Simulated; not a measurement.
# LaGe2Co2, PBE: a self-consistent calculation at fixed positions

Program: an electronic-structure code (development build), plane waves with its own PAW datasets. The cell is a known structure type with other elements put in, then strained and with its atoms displaced. It was generated, and needn't be a real material.

## Input

Lengths are in Å, energies in eV and positions fractional. Keys for the starting density, mixing and convergence are left out.

```yaml
crystal:
  lattice:
    - [0.003553, 4.0489, -0.001469]
    - [3.983155, 0.003553, -0.00076]
    - [1.994307, 2.028069, -5.015266]
  atoms:
    - { symbol: La, position: [0.017446, 0.008492, 0.999746] }
    - { symbol: Ge, position: [0.315996, 0.33292, 0.257694] }
    - { symbol: Ge, position: [0.626935, 0.617873, 0.774304] }
    - { symbol: Co, position: [0.768813, 0.270114, 0.497137] }
    - { symbol: Co, position: [0.269403, 0.761501, 0.489746] }
kpoints:
  mp_grid: { grid: [5, 5, 4], shift: [0.5, 0.5, 0.5] }
magnetization:
  spin_polarized: false
scf:
  occupations: { method: fermi_dirac, width: 0.0134 }
  lower_state_search: "off"
hamiltonian:
  pseudopotentials: { kind: paw }
  xc: pbe
basis:
  ecutwfc: 420
```

## Result

- Free energy: -25094.0933 eV per cell, -5018.8187 eV per atom (its zero depends on the PAW datasets)
- Energy extrapolated to zero smearing: -25094.0920 eV per cell
- Valence electrons: 73
- k-points at the start of the run: 50
- Spin: not polarised

Electrons near each atom are the smooth valence density's integral over a sphere (radii in Å: La 1.40, Ge 1.40, Co 1.39). The spheres may overlap, only waves up to 11 Å⁻¹ are summed, and the values aren't ionic charges.

| Atom | Electrons |
|---|---|
| La 1 | 8.36 |
| Ge 2 | 13.68 |
| Ge 3 | 13.29 |
| Co 4 | 16.90 |
| Co 5 | 16.83 |

Long-wave Fourier components of the smooth valence density, as the integral over the cell of the density times exp(-iG·r), in electrons:

| h k l | d, Å | Re | Im |
|---|---|---|---|
| 0 0 1 | 5.014 | -21.6 | -1.37 |
| 1 0 1 | 3.755 | -13.6 | -2.04 |
| 1 0 0 | 3.753 | -6.42 | -2.78 |
| 0 1 1 | 3.702 | -10.6 | -1.33 |
| 0 1 0 | 3.701 | -8.56 | -2.30 |
| 1 1 1 | 2.842 | -3.47 | 7.90 |
| 1 -1 0 | 2.837 | -2.27 | 0.77 |
| 1 0 2 | 2.579 | 12.3 | -0.53 |
| 1 0 -1 | 2.577 | 17.0 | 3.48 |
| 0 1 2 | 2.561 | 10.7 | -0.56 |
| 0 1 -1 | 2.560 | 15.7 | 3.15 |
| 0 0 2 | 2.507 | 8.35 | 5.36 |
| 1 1 2 | 2.473 | 31.6 | -2.60 |
| 1 1 0 | 2.472 | 19.7 | -7.04 |

This state isn't known to be the ground state. Spin polarisation was switched off, and a magnetic state may lie much lower.
